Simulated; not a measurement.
# CoBr2, PBE with spin-orbit coupling: a self-consistent calculation at fixed positions

Program: an electronic-structure code (development build), plane waves with its own PAW datasets. The cell is a known structure type with other elements put in, then strained and with its atoms displaced. It was generated, and needn't be a real material.

## Input

Lengths are in Å, energies in eV and positions fractional. Keys for the starting density, mixing and convergence are left out.

```yaml
crystal:
  lattice:
    - [3.622408, -0.072662, -0.04215]
    - [-1.874132, 3.116225, 0.06599]
    - [-0.069536, 0.085562, 5.90267]
  atoms:
    - { symbol: Co, position: [0.999616, 0.983617, 0.99286], spin: 3, spin_axis: [0.99973, -0.02005, -0.01163] }
    - { symbol: Br, position: [0.328205, 0.680339, 0.232061] }
    - { symbol: Br, position: [0.683301, 0.363346, 0.751169] }
kpoints:
  mp_grid: { grid: [6, 6, 3], shift: [0.5, 0.5, 0.5] }
magnetization:
  noncollinear: true
  spin_orbit: true
scf:
  occupations: { method: fermi_dirac }
hamiltonian:
  pseudopotentials: { kind: paw_fr }
  xc: pbe
basis:
  ecutwfc: 420
```

## Result

- Free energy: -10694.2081 eV per cell, -3564.7360 eV per atom (its zero depends on the PAW datasets)
- Energy extrapolated to zero smearing: -10694.1364 eV per cell
- Valence electrons: 31
- k-points at the start of the run: 108
- Spin: spinor wavefunctions
- Total spin moment of the cell: about (0.2, -0.4, -2.8) μB

Electrons near each atom are the smooth valence density's integral over a sphere (radii in Å: Co 1.39, Br 1.40). The spheres may overlap, only waves up to 11 Å⁻¹ are summed, and the values aren't ionic charges. The spin moments are the program's own, under a smooth weight round each atom that overlaps its neighbours', so an atom can show some of a neighbour's spin and they needn't add up to the total.

| Atom | Electrons | Spin moment (x, y, z), μB |
|---|---|---|
| Co 1 | 16.38 | 0.14, -0.29, -2.20 |
| Br 2 | 6.18 | 0.01, -0.03, -0.18 |
| Br 3 | 6.17 | 0.01, -0.02, -0.18 |

Long-wave Fourier components of the smooth valence density, as the integral over the cell of the density times exp(-iG·r), in electrons:

| h k l | d, Å | Re | Im |
|---|---|---|---|
| 0 0 1 | 5.900 | 16.1 | 0.73 |
| 1 -1 0 | 3.176 | 9.55 | -1.62 |
| 0 1 0 | 3.077 | 9.38 | 1.75 |
| 1 0 0 | 3.067 | 10.0 | 0.13 |
| 0 0 2 | 2.950 | 6.94 | 0.54 |
| 1 -1 -1 | 2.837 | 7.46 | -2.00 |
| 0 1 1 | 2.761 | 15.7 | 1.45 |
| 1 -1 1 | 2.757 | 15.8 | -0.07 |
| 1 0 -1 | 2.727 | 15.9 | -0.86 |
| 1 0 1 | 2.716 | 7.56 | 0.49 |
| 0 1 -1 | 2.697 | 7.88 | 1.47 |
| 1 -1 -2 | 2.199 | 11.1 | -1.97 |
| 0 1 2 | 2.160 | 11.5 | 1.93 |
| 1 0 -2 | 2.131 | 11.2 | -1.04 |

This state isn't known to be the ground state.
